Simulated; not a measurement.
# Rh4Er2, a composed functional: a self-consistent calculation at fixed positions

Program: an electronic-structure code (development build), plane waves with its own PAW datasets. The cell is a known structure type with other elements put in, at an estimated volume. It was generated, and needn't be a real material.

## Input

Lengths are in Å, energies in eV and positions fractional. Keys for the starting density, mixing and convergence are left out.

```yaml
crystal:
  lattice:
    - [0.0, 3.722248, 3.722248]
    - [3.722248, 0.0, 3.722248]
    - [3.722248, 3.722248, 0.0]
  atoms:
    - { symbol: Rh, position: [0.625, 0.625, 0.625] }
    - { symbol: Rh, position: [0.125, 0.625, 0.625] }
    - { symbol: Rh, position: [0.625, 0.625, 0.125] }
    - { symbol: Rh, position: [0.625, 0.125, 0.625] }
    - { symbol: Er, position: [0.0, 0.0, 0.0] }
    - { symbol: Er, position: [0.25, 0.25, 0.25] }
kpoints:
  mp_grid: { grid: [4, 4, 4], shift: [0.0, 0.0, 0.0] }
magnetization:
  spin_polarized: false
scf:
  occupations: { method: fermi_dirac, width: 0.0435 }
  lower_state_search: "off"
hamiltonian:
  pseudopotentials: { kind: paw }
  xc:
    exchange: { pbe: { weight: 1.0, kappa: 0.965, mu: 0.2678 } }
    correlation: pbesol
basis:
  ecutwfc: 420
```

## Result

- Free energy: -50132.1061 eV per cell, -8355.3510 eV per atom (its zero depends on the PAW datasets)
- Energy extrapolated to zero smearing: -50131.9305 eV per cell
- Valence electrons: 112
- k-points at the start of the run: 8
- Spin: not polarised

Electrons near each atom are the smooth valence density's integral over a sphere (radii in Å: Rh 1.40, Er 1.40). The spheres may overlap, only waves up to 11 Å⁻¹ are summed, and the values aren't ionic charges.

| Atom | Electrons |
|---|---|
| Rh 1 | 16.45 |
| Rh 2 | 16.45 |
| Rh 3 | 16.45 |
| Rh 4 | 16.45 |
| Er 5 | 20.13 |
| Er 6 | 20.13 |

Long-wave Fourier components of the smooth valence density, as its integral over the cell times exp(-iG·r), in electrons:

| h k l | d, Å | Re | Im |
|---|---|---|---|
| 0 1 0 | 4.298 | -1.49 | 1.49 |
| 1 0 0 | 4.298 | -1.49 | 1.49 |
| 0 0 1 | 4.298 | -1.49 | 1.49 |
| 1 1 1 | 4.298 | -1.49 | -1.49 |
| 1 -1 0 | 2.632 | 26.4 | 0.00 |
| 0 1 -1 | 2.632 | 26.4 | 0.00 |
| 1 0 -1 | 2.632 | 26.4 | 0.00 |
| 1 1 2 | 2.632 | 26.4 | 0.00 |
| 1 2 1 | 2.632 | 26.4 | 0.00 |
| 2 1 1 | 2.632 | 26.4 | 0.00 |
| 1 -1 1 | 2.245 | 22.8 | -22.8 |
| 1 -1 -1 | 2.245 | 22.8 | 22.8 |
| 0 1 2 | 2.245 | 22.8 | 22.8 |
| 0 2 1 | 2.245 | 22.8 | 22.8 |

This state isn't known to be the ground state.
